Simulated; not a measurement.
# CdCu2I4, PBE: a self-consistent calculation at fixed positions

Program: an electronic-structure code (development build), plane waves with its own PAW datasets. The cell is a known structure type with other elements put in, then strained and with its atoms displaced. It was generated, and needn't be a real material.

## Input

Lengths are in Å, energies in eV and positions fractional. Keys for the starting density, mixing and convergence are left out.

```yaml
crystal:
  lattice:
    - [6.101467, -0.048388, -0.036014]
    - [-0.048388, 6.042185, -0.069857]
    - [-0.03634, -0.070489, 6.197058]
  atoms:
    - { symbol: Cd, position: [0.98297, 0.028054, 0.995218] }
    - { symbol: Cu, position: [0.019932, 0.502236, 0.558669] }
    - { symbol: Cu, position: [0.487817, 0.986807, 0.518499] }
    - { symbol: I, position: [0.245685, 0.325603, 0.305895] }
    - { symbol: I, position: [0.244392, 0.734885, 0.718114] }
    - { symbol: I, position: [0.732468, 0.719917, 0.285362] }
    - { symbol: I, position: [0.724609, 0.281349, 0.719448] }
kpoints:
  mp_grid: { grid: [3, 3, 3], shift: [0.0, 0.0, 0.0] }
magnetization:
  spin_polarized: false
scf:
  occupations: { method: fermi_dirac }
  lower_state_search: "off"
hamiltonian:
  pseudopotentials: { kind: paw }
  xc: pbe
basis:
  ecutwfc: 420
```

## Result

- Free energy: -51557.2178 eV per cell, -7365.3168 eV per atom (its zero depends on the PAW datasets)
- Energy extrapolated to zero smearing: -51557.2149 eV per cell
- Valence electrons: 126
- k-points at the start of the run: 14
- Spin: not polarised

Electrons near each atom are the smooth valence density's integral over a sphere (radii in Å: Cd 1.40, Cu 1.40, I 1.40). The spheres may overlap, only waves up to 11 Å⁻¹ are summed, and the values aren't ionic charges.

| Atom | Electrons |
|---|---|
| Cd 1 | 18.57 |
| Cu 2 | 19.16 |
| Cu 3 | 18.48 |
| I 4 | 15.15 |
| I 5 | 15.36 |
| I 6 | 15.10 |
| I 7 | 15.19 |

Long-wave Fourier components of the smooth valence density, as its integral over the cell times exp(-iG·r), in electrons:

| h k l | d, Å | Re | Im |
|---|---|---|---|
| 0 0 1 | 6.196 | -30.3 | 9.57 |
| 1 0 0 | 6.101 | 14.6 | -1.91 |
| 0 1 0 | 6.040 | 3.71 | 0.21 |
| 0 1 -1 | 4.376 | 16.9 | -4.09 |
| 1 0 -1 | 4.373 | 16.2 | 2.69 |
| 1 -1 0 | 4.327 | -18.1 | 7.95 |
| 1 0 1 | 4.321 | 18.8 | 10.6 |
| 0 1 1 | 4.276 | 19.3 | -2.70 |
| 1 1 0 | 4.258 | -14.8 | 1.52 |
| 1 -1 1 | 3.561 | 49.4 | -48.3 |
| 1 1 -1 | 3.550 | 46.1 | -37.8 |
| 1 -1 -1 | 3.534 | 35.6 | 50.7 |
| 1 1 1 | 3.470 | 45.4 | 33.7 |
| 0 0 2 | 3.098 | 2.53 | -9.30 |

This state isn't known to be the ground state.
